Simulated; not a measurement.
# Si6Ag4Li6, PBE: a self-consistent calculation at fixed positions

Program: an electronic-structure code (development build), plane waves with its own PAW datasets. The cell is disordered. It was generated, and needn't be a real material.

## Input

Lengths are in Å, energies in eV and positions fractional. Keys for the starting density, mixing and convergence are left out.

```yaml
crystal:
  lattice:
    - [6.745061, 2.060862, -0.524305]
    - [-0.887632, 5.032801, -0.340394]
    - [-0.129748, 0.656166, 6.626034]
  atoms:
    - { symbol: Si, position: [0.928233, 0.394187, 0.375371] }
    - { symbol: Si, position: [0.078942, 0.605685, 0.134837] }
    - { symbol: Si, position: [0.508869, 0.525244, 0.879654] }
    - { symbol: Si, position: [0.518094, 0.947966, 0.076626] }
    - { symbol: Ag, position: [0.819377, 0.877594, 0.306565] }
    - { symbol: Ag, position: [0.175883, 0.481136, 0.740533] }
    - { symbol: Ag, position: [0.850799, 0.112534, 0.666825] }
    - { symbol: Ag, position: [0.370629, 0.694586, 0.342195] }
    - { symbol: Li, position: [0.624286, 0.339356, 0.208788] }
    - { symbol: Li, position: [0.792658, 0.73731, 0.922973] }
    - { symbol: Li, position: [0.203925, 0.924037, 0.924714] }
    - { symbol: Li, position: [0.463428, 0.220864, 0.519405] }
    - { symbol: Si, position: [0.22241, 0.178914, 0.251285] }
    - { symbol: Si, position: [0.186814, 0.000831, 0.566275] }
    - { symbol: Li, position: [0.680988, 0.592207, 0.582859] }
    - { symbol: Li, position: [0.929308, 0.227425, 0.040653] }
kpoints:
  mp_grid: { grid: [3, 4, 3], shift: [0.5, 0.0, 0.5] }
magnetization:
  spin_polarized: false
scf:
  occupations: { method: fermi_dirac, width: 0.018 }
  lower_state_search: "off"
hamiltonian:
  pseudopotentials: { kind: paw }
  xc: pbe
basis:
  ecutwfc: 420
```

## Result

- Free energy: -35401.6154 eV per cell, -2212.6010 eV per atom (its zero depends on the PAW datasets)
- Energy extrapolated to zero smearing: -35401.6109 eV per cell
- Valence electrons: 118
- k-points at the start of the run: 19
- Spin: not polarised

Electrons near each atom are the smooth valence density's integral over a sphere (radii in Å: Si 1.40, Ag 1.40, Li 1.40). The spheres may overlap, only waves up to 11 Å⁻¹ are summed, and the values aren't ionic charges.

| Atom | Electrons |
|---|---|
| Si 1 | 3.64 |
| Si 2 | 3.62 |
| Si 3 | 3.17 |
| Si 4 | 3.32 |
| Ag 5 | 18.29 |
| Ag 6 | 18.08 |
| Ag 7 | 18.19 |
| Ag 8 | 18.31 |
| Li 9 | 3.23 |
| Li 10 | 3.15 |
| Li 11 | 3.22 |
| Li 12 | 2.98 |
| Si 13 | 3.65 |
| Si 14 | 3.46 |
| Li 15 | 3.07 |
| Li 16 | 3.18 |

Long-wave Fourier components of the smooth valence density, as its integral over the cell times exp(-iG·r), in electrons:

| h k l | d, Å | Re | Im |
|---|---|---|---|
| 1 0 0 | 7.000 | 12.9 | 0.82 |
| 0 0 1 | 6.640 | -20.1 | -3.24 |
| 0 1 0 | 5.076 | 1.24 | 11.0 |
| 1 0 -1 | 4.991 | -6.87 | -18.7 |
| 1 0 1 | 4.661 | 5.85 | 12.0 |
| 1 1 0 | 4.386 | 14.4 | 17.9 |
| 0 1 1 | 4.118 | 21.5 | -12.3 |
| 0 1 -1 | 3.953 | -30.0 | 7.10 |
| 1 -1 0 | 3.879 | 2.56 | 39.4 |
| 1 1 -1 | 3.670 | -4.87 | -2.98 |
| 1 1 1 | 3.649 | -16.2 | -4.24 |
| 2 0 0 | 3.500 | -21.6 | 23.2 |
| 1 -1 -1 | 3.457 | 7.07 | -4.96 |
| 0 0 2 | 3.320 | -30.4 | 6.19 |

This state isn't known to be the ground state.
